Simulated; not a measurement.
# Tl2Ca4Cl2O6PbSe, r2SCAN: a self-consistent calculation at fixed positions

Program: an electronic-structure code (development build), plane waves with its own PAW datasets. The cell is a stack of two films. It was generated, and needn't be a real material.

## Input

Lengths are in Å, energies in eV and positions fractional. Keys for the starting density, mixing and convergence are left out.

```yaml
crystal:
  lattice:
    - [3.995126, -0.020201, 0.030478]
    - [-1.980068, -3.532365, 0.019048]
    - [0.155019, -0.201371, 20.265492]
  atoms:
    - { symbol: Tl, position: [0.565867, 0.636556, 0.354008] }
    - { symbol: Tl, position: [0.930806, 0.261615, 0.751669] }
    - { symbol: Ca, position: [0.93129, 0.284828, 0.23855] }
    - { symbol: Ca, position: [0.58787, 0.630173, 0.642476] }
    - { symbol: Ca, position: [0.921006, 0.28854, 0.463801] }
    - { symbol: Ca, position: [0.576335, 0.609619, 0.071514] }
    - { symbol: Cl, position: [0.286829, 0.93781, 0.154478] }
    - { symbol: Cl, position: [0.237696, 0.89637, 0.556258] }
    - { symbol: O, position: [0.556165, 0.613474, 0.265023] }
    - { symbol: O, position: [0.885456, 0.263567, 0.664419] }
    - { symbol: O, position: [0.589481, 0.597979, 0.449296] }
    - { symbol: O, position: [0.927327, 0.272478, 0.049837] }
    - { symbol: O, position: [0.87025, 0.198021, 0.351973] }
    - { symbol: O, position: [0.566892, 0.568875, 0.754355] }
    - { symbol: Pb, position: [0.424898, 0.391138, 0.941252] }
    - { symbol: Se, position: [0.755429, 0.046569, 0.854918] }
kpoints:
  mp_grid: { grid: [5, 5, 1], shift: [0.5, 0.5, 0.0] }
magnetization:
  spin_polarized: false
scf:
  occupations: { method: fermi_dirac }
  lower_state_search: "off"
hamiltonian:
  pseudopotentials: { kind: paw }
  xc: r2scan
basis:
  ecutwfc: 500
```

## Result

- Free energy: -53191.7590 eV per cell, -3324.4849 eV per atom (its zero depends on the PAW datasets)
- Energy extrapolated to zero smearing: -53191.7578 eV per cell
- Valence electrons: 146
- k-points at the start of the run: 13
- Spin: not polarised

Electrons near each atom are the smooth valence density's integral over a sphere (radii in Å: Tl 1.40, Ca 1.40, Cl 1.28, O 0.95, Pb 1.40, Se 1.40). The spheres may overlap, only waves up to 11 Å⁻¹ are summed, and the values aren't ionic charges.

| Atom | Electrons |
|---|---|
| Tl 1 | 12.17 |
| Tl 2 | 12.08 |
| Ca 3 | 8.54 |
| Ca 4 | 8.58 |
| Ca 5 | 8.58 |
| Ca 6 | 8.55 |
| Cl 7 | 6.32 |
| Cl 8 | 6.30 |
| O 9 | 5.85 |
| O 10 | 5.88 |
| O 11 | 5.76 |
| O 12 | 5.58 |
| O 13 | 5.77 |
| O 14 | 5.66 |
| Pb 15 | 11.91 |
| Se 16 | 15.28 |

Long-wave Fourier components of the smooth valence density, as its integral over the cell times exp(-iG·r), in electrons:

| h k l | d, Å | Re | Im |
|---|---|---|---|
| 0 0 1 | 20.261 | -0.86 | 4.86 |
| 0 0 2 | 10.130 | -10.6 | 13.5 |
| 0 0 3 | 6.754 | 6.42 | -7.93 |
| 0 0 4 | 5.065 | -3.12 | -0.26 |
| 0 0 5 | 4.052 | -7.99 | -10.9 |
| 0 1 0 | 3.542 | -17.9 | -17.0 |
| 0 1 1 | 3.501 | 14.7 | -0.89 |
| 1 0 0 | 3.494 | -9.45 | 33.7 |
| 0 1 -1 | 3.477 | -3.94 | -16.1 |
| 1 -1 0 | 3.465 | 13.9 | 39.7 |
| 1 0 1 | 3.457 | -12.7 | 0.05 |
| 1 0 -1 | 3.430 | 2.30 | -6.21 |
| 1 -1 1 | 3.417 | -1.90 | -2.42 |
| 1 -1 -1 | 3.413 | 8.56 | 2.21 |

This state isn't known to be the ground state.
